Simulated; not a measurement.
# MnRh2Sn, PBE: a self-consistent calculation at fixed positions

Program: an electronic-structure code (development build), plane waves with its own PAW datasets. The cell matches entry 1522970 of the Crystallography Open Database, at 0.993 times its volume per atom.

## Input

Lengths are in Å, energies in eV and positions fractional. Keys for the starting density, mixing and convergence are left out.

```yaml
crystal:
  lattice:
    - [0.0, 3.118127, 3.118127]
    - [3.118127, 0.0, 3.118127]
    - [3.118127, 3.118127, 0.0]
  atoms:
    - { symbol: Mn, position: [0.0, 0.0, 0.0] }
    - { symbol: Rh, position: [0.25, 0.25, 0.25] }
    - { symbol: Rh, position: [0.75, 0.75, 0.75] }
    - { symbol: Sn, position: [0.5, 0.5, 0.5] }
kpoints:
  mp_grid: { grid: [5, 5, 5], shift: [0.0, 0.0, 0.0] }
magnetization:
  spin_polarized: false
scf:
  occupations: { method: fermi_dirac }
  lower_state_search: "off"
hamiltonian:
  pseudopotentials: { kind: paw }
  xc: pbe
basis:
  ecutwfc: 420
```

## Result

- Free energy: -22728.6137 eV per cell, -5682.1534 eV per atom (its zero depends on the PAW datasets)
- Energy extrapolated to zero smearing: -22728.4257 eV per cell
- Valence electrons: 63
- k-points at the start of the run: 10
- Spin: not polarised

Electrons near each atom are the smooth valence density's integral over a sphere (radii in Å: Mn 1.40, Rh 1.40, Sn 1.40). The spheres may overlap, only waves up to 11 Å⁻¹ are summed, and the values aren't ionic charges.

| Atom | Electrons |
|---|---|
| Mn 1 | 14.46 |
| Rh 2 | 16.35 |
| Rh 3 | 16.35 |
| Sn 4 | 12.52 |

Long-wave Fourier components of the smooth valence density, as its integral over the cell times exp(-iG·r), in electrons:

| h k l | d, Å | Re | Im |
|---|---|---|---|
| 0 0 1 | 3.600 | 2.13 | 0.00 |
| 0 1 0 | 3.600 | 2.13 | 0.00 |
| 1 0 0 | 3.600 | 2.13 | 0.00 |
| 1 1 1 | 3.600 | 2.13 | 0.00 |
| 0 1 1 | 3.118 | -3.09 | 0.00 |
| 1 0 1 | 3.118 | -3.09 | 0.00 |
| 1 1 0 | 3.118 | -3.09 | 0.00 |
| 0 1 -1 | 2.205 | 29.4 | 0.00 |
| 1 0 -1 | 2.205 | 29.4 | 0.00 |
| 1 1 2 | 2.205 | 29.4 | 0.00 |
| 1 2 1 | 2.205 | 29.4 | 0.00 |
| 1 -1 0 | 2.205 | 29.4 | 0.00 |
| 2 1 1 | 2.205 | 29.4 | 0.00 |
| 0 1 2 | 1.880 | 2.21 | 0.00 |

This state isn't known to be the ground state.
